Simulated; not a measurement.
# Cr8Tl4, PBE: a self-consistent calculation at fixed positions

Program: an electronic-structure code (development build), plane waves with its own PAW datasets. The cell is a known structure type with other elements put in, then strained and with its atoms displaced. It was generated, and needn't be a real material.

## Input

Lengths are in Å, energies in eV and positions fractional. Keys for the starting density, mixing and convergence are left out.

```yaml
crystal:
  lattice:
    - [6.508211, -0.010439, -0.001487]
    - [-0.005679, 3.547728, 0.001941]
    - [-0.002011, 0.004826, 8.794699]
  atoms:
    - { symbol: Cr, position: [0.868497, 0.244934, 0.037553] }
    - { symbol: Cr, position: [0.640992, 0.741722, 0.540204] }
    - { symbol: Cr, position: [0.369928, 0.251146, 0.461255] }
    - { symbol: Cr, position: [0.135455, 0.737927, 0.962459] }
    - { symbol: Tl, position: [0.254169, 0.257492, 0.170083] }
    - { symbol: Tl, position: [0.243683, 0.762846, 0.672759] }
    - { symbol: Tl, position: [0.748997, 0.24304, 0.326143] }
    - { symbol: Tl, position: [0.752654, 0.743638, 0.828924] }
    - { symbol: Cr, position: [0.928706, 0.253323, 0.633996] }
    - { symbol: Cr, position: [0.571361, 0.756462, 0.124905] }
    - { symbol: Cr, position: [0.4313, 0.253335, 0.867312] }
    - { symbol: Cr, position: [0.065623, 0.759593, 0.363737] }
kpoints:
  mp_grid: { grid: [3, 5, 2], shift: [0.0, 0.0, 0.0] }
magnetization:
  spin_polarized: false
scf:
  occupations: { method: fermi_dirac }
  lower_state_search: "off"
hamiltonian:
  pseudopotentials: { kind: paw }
  xc: pbe
basis:
  ecutwfc: 420
```

## Result

- Free energy: -72784.6281 eV per cell, -6065.3857 eV per atom (its zero depends on the PAW datasets)
- Energy extrapolated to zero smearing: -72784.2714 eV per cell
- Valence electrons: 164
- k-points at the start of the run: 16
- Spin: not polarised

Electrons near each atom are the smooth valence density's integral over a sphere (radii in Å: Cr 1.40, Tl 1.40). The spheres may overlap, only waves up to 11 Å⁻¹ are summed, and the values aren't ionic charges.

| Atom | Electrons |
|---|---|
| Cr 1 | 13.40 |
| Cr 2 | 13.37 |
| Cr 3 | 13.33 |
| Cr 4 | 13.40 |
| Tl 5 | 11.68 |
| Tl 6 | 11.66 |
| Tl 7 | 11.68 |
| Tl 8 | 11.70 |
| Cr 9 | 13.18 |
| Cr 10 | 13.17 |
| Cr 11 | 13.15 |
| Cr 12 | 13.13 |

Long-wave Fourier components of the smooth valence density, as its integral over the cell times exp(-iG·r), in electrons:

| h k l | d, Å | Re | Im |
|---|---|---|---|
| 0 0 1 | 8.795 | 1.21 | 0.44 |
| 1 0 0 | 6.508 | 0.62 | 0.98 |
| 1 0 -1 | 5.233 | 1.56 | -0.88 |
| 1 0 1 | 5.230 | 1.13 | -0.54 |
| 0 0 2 | 4.397 | 15.6 | -0.42 |
| 1 0 -2 | 3.644 | -6.10 | 0.69 |
| 1 0 2 | 3.643 | 3.51 | 0.36 |
| 0 1 0 | 3.548 | -0.16 | -0.07 |
| 0 1 1 | 3.291 | -7.73 | -0.72 |
| 0 1 -1 | 3.289 | 6.27 | 1.52 |
| 2 0 0 | 3.254 | -9.32 | 0.44 |
| 1 -1 0 | 3.119 | 0.65 | -0.99 |
| 1 1 0 | 3.111 | -0.06 | 1.30 |
| 2 0 -1 | 3.052 | 12.2 | 0.17 |

This state isn't known to be the ground state.
